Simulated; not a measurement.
# NiN2B2S2, r2SCAN: a self-consistent calculation at fixed positions

Program: an electronic-structure code (development build), plane waves with its own PAW datasets. The cell is a known structure type with other elements put in, at an estimated volume. It was generated, and needn't be a real material.

## Input

Lengths are in Å, energies in eV and positions fractional. Keys for the starting density, mixing and convergence are left out.

```yaml
crystal:
  lattice:
    - [0.0, 3.61451427, 0.0]
    - [5.24716194, -1.80725713, 0.0]
    - [1.85179333, 0.0, -5.8699196]
  atoms:
    - { symbol: Ni, position: [0.0, 0.0, 0.0], spin: 2.0 }
    - { symbol: "N", position: [0.8675, 0.735, 0.8301] }
    - { symbol: "N", position: [0.1325, 0.265, 0.1699] }
    - { symbol: B, position: [0.7633, 0.5266, 0.7914] }
    - { symbol: B, position: [0.2367, 0.4734, 0.2086] }
    - { symbol: S, position: [0.6222, 0.2444, 0.7457] }
    - { symbol: S, position: [0.3778, 0.7556, 0.2543] }
kpoints:
  mp_grid: { grid: [5, 4, 3], shift: [0.0, 0.0, 0.5] }
magnetization:
  spin_polarized: true
scf:
  occupations: { method: fermi_dirac, width: 0.0112 }
hamiltonian:
  pseudopotentials: { kind: paw }
  xc: r2scan
basis:
  ecutwfc: 500
```

## Result

- Free energy: -8736.6578 eV per cell, -1248.0940 eV per atom (its zero depends on the PAW datasets)
- Energy extrapolated to zero smearing: -8736.6574 eV per cell
- Valence electrons: 46
- k-points at the start of the run: 31
- Spin: collinear
- Total spin moment of the cell: about 0.0 μB

Electrons near each atom are the smooth valence density's integral over a sphere (radii in Å: Ni 1.38, N 1.02, B 1.15, S 1.32). The spheres may overlap, only waves up to 11 Å⁻¹ are summed, and the values aren't ionic charges. The spin moments are the program's own, from other spheres that don't overlap.

| Atom | Electrons | Spin moment, μB |
|---|---|---|
| Ni 1 | 17.64 | 0.51 |
| N 2 | 5.16 | -0.08 |
| N 3 | 5.16 | -0.08 |
| B 4 | 4.62 | 0.00 |
| B 5 | 4.62 | 0.00 |
| S 6 | 5.61 | -0.02 |
| S 7 | 5.61 | -0.02 |

Long-wave Fourier components of the smooth valence density, as its integral over the cell times exp(-iG·r), in electrons:

| h k l | d, Å | Re | Im |
|---|---|---|---|
| 0 0 1 | 5.870 | 21.8 | 0.00 |
| 0 1 0 | 5.004 | 11.1 | 0.00 |
| 0 1 1 | 4.542 | 14.0 | 0.00 |
| 1 0 0 | 3.400 | 15.0 | 0.00 |
| 1 -1 0 | 3.400 | 15.0 | 0.00 |
| 0 1 -1 | 3.344 | 13.8 | 0.00 |
| 1 0 1 | 3.082 | 5.03 | 0.00 |
| 1 -1 -1 | 3.082 | 5.03 | 0.00 |
| 0 1 2 | 2.948 | 9.70 | 0.00 |
| 0 0 2 | 2.935 | 2.55 | 0.00 |
| 1 0 -1 | 2.820 | 25.1 | 0.00 |
| 1 -1 1 | 2.820 | 25.1 | 0.00 |
| 0 2 1 | 2.601 | 12.3 | 0.00 |
| 0 2 0 | 2.502 | 4.78 | 0.00 |

This state isn't known to be the ground state.
